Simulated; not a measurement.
# Tl4O8C4, r2SCAN: a self-consistent calculation at fixed positions

Program: an electronic-structure code (development build), plane waves with its own PAW datasets. The cell matches entry 4308986 of the Crystallography Open Database, at 1.038 times its volume per atom.

## Input

Lengths are in Å, energies in eV and positions fractional. Keys for the starting density, mixing and convergence are left out.

```yaml
crystal:
  lattice:
    - [6.697687, 0.0, 0.0]
    - [0.0, 5.914209, 0.0]
    - [-1.08091, 0.0, 6.659034]
  atoms:
    - { symbol: Tl, position: [0.18837, 0.05659, 0.32438] }
    - { symbol: Tl, position: [0.81163, 0.55659, 0.17562] }
    - { symbol: Tl, position: [0.81163, 0.94341, 0.67562] }
    - { symbol: Tl, position: [0.18837, 0.44341, 0.82438] }
    - { symbol: O, position: [0.242, 0.931, 0.936] }
    - { symbol: O, position: [0.758, 0.431, 0.564] }
    - { symbol: O, position: [0.758, 0.069, 0.064] }
    - { symbol: O, position: [0.242, 0.569, 0.436] }
    - { symbol: O, position: [0.5128, 0.7424, 0.86] }
    - { symbol: O, position: [0.4872, 0.2424, 0.64] }
    - { symbol: O, position: [0.4872, 0.2576, 0.14] }
    - { symbol: O, position: [0.5128, 0.7576, 0.36] }
    - { symbol: C, position: [0.433, 0.908, 0.946] }
    - { symbol: C, position: [0.567, 0.408, 0.554] }
    - { symbol: C, position: [0.567, 0.092, 0.054] }
    - { symbol: C, position: [0.433, 0.592, 0.446] }
kpoints:
  mp_grid: { grid: [3, 3, 3], shift: [0.5, 0.0, 0.0] }
magnetization:
  spin_polarized: false
scf:
  occupations: { method: fermi_dirac }
  lower_state_search: "off"
hamiltonian:
  pseudopotentials: { kind: paw }
  xc: r2scan
basis:
  ecutwfc: 500
```

## Result

- Free energy: -51386.6565 eV per cell, -3211.6660 eV per atom (its zero depends on the PAW datasets)
- Energy extrapolated to zero smearing: -51386.6565 eV per cell
- Valence electrons: 116
- k-points at the start of the run: 10
- Spin: not polarised

Electrons near each atom are the smooth valence density's integral over a sphere (radii in Å: Tl 1.40, O 0.95, C 1.06). The spheres may overlap, only waves up to 11 Å⁻¹ are summed, and the values aren't ionic charges.

| Atom | Electrons |
|---|---|
| Tl 1 | 11.11 |
| Tl 2 | 11.11 |
| Tl 3 | 11.11 |
| Tl 4 | 11.11 |
| O 5 | 5.91 |
| O 6 | 5.91 |
| O 7 | 5.91 |
| O 8 | 5.91 |
| O 9 | 5.90 |
| O 10 | 5.90 |
| O 11 | 5.90 |
| O 12 | 5.90 |
| C 13 | 5.40 |
| C 14 | 5.40 |
| C 15 | 5.40 |
| C 16 | 5.40 |

Long-wave Fourier components of the smooth valence density, as its integral over the cell times exp(-iG·r), in electrons:

| h k l | d, Å | Re | Im |
|---|---|---|---|
| 1 0 0 | 6.611 | -17.2 | 0.00 |
| 0 1 1 | 4.422 | 10.3 | 0.00 |
| 0 1 -1 | 4.422 | 10.3 | 0.00 |
| 1 1 0 | 4.408 | -2.40 | 0.00 |
| 1 -1 0 | 4.408 | 2.40 | 0.00 |
| 1 1 -1 | 3.871 | 6.63 | 0.00 |
| 1 -1 -1 | 3.871 | 6.63 | 0.00 |
| 1 1 1 | 3.507 | -27.5 | 0.00 |
| 1 -1 1 | 3.507 | -27.5 | 0.00 |
| 0 0 2 | 3.329 | -1.21 | 0.00 |
| 2 0 0 | 3.306 | -15.8 | 0.00 |
| 1 0 -2 | 3.186 | -45.0 | 0.00 |
| 0 2 0 | 2.957 | 17.9 | 0.00 |
| 0 1 2 | 2.901 | -17.8 | 0.00 |

This state isn't known to be the ground state.
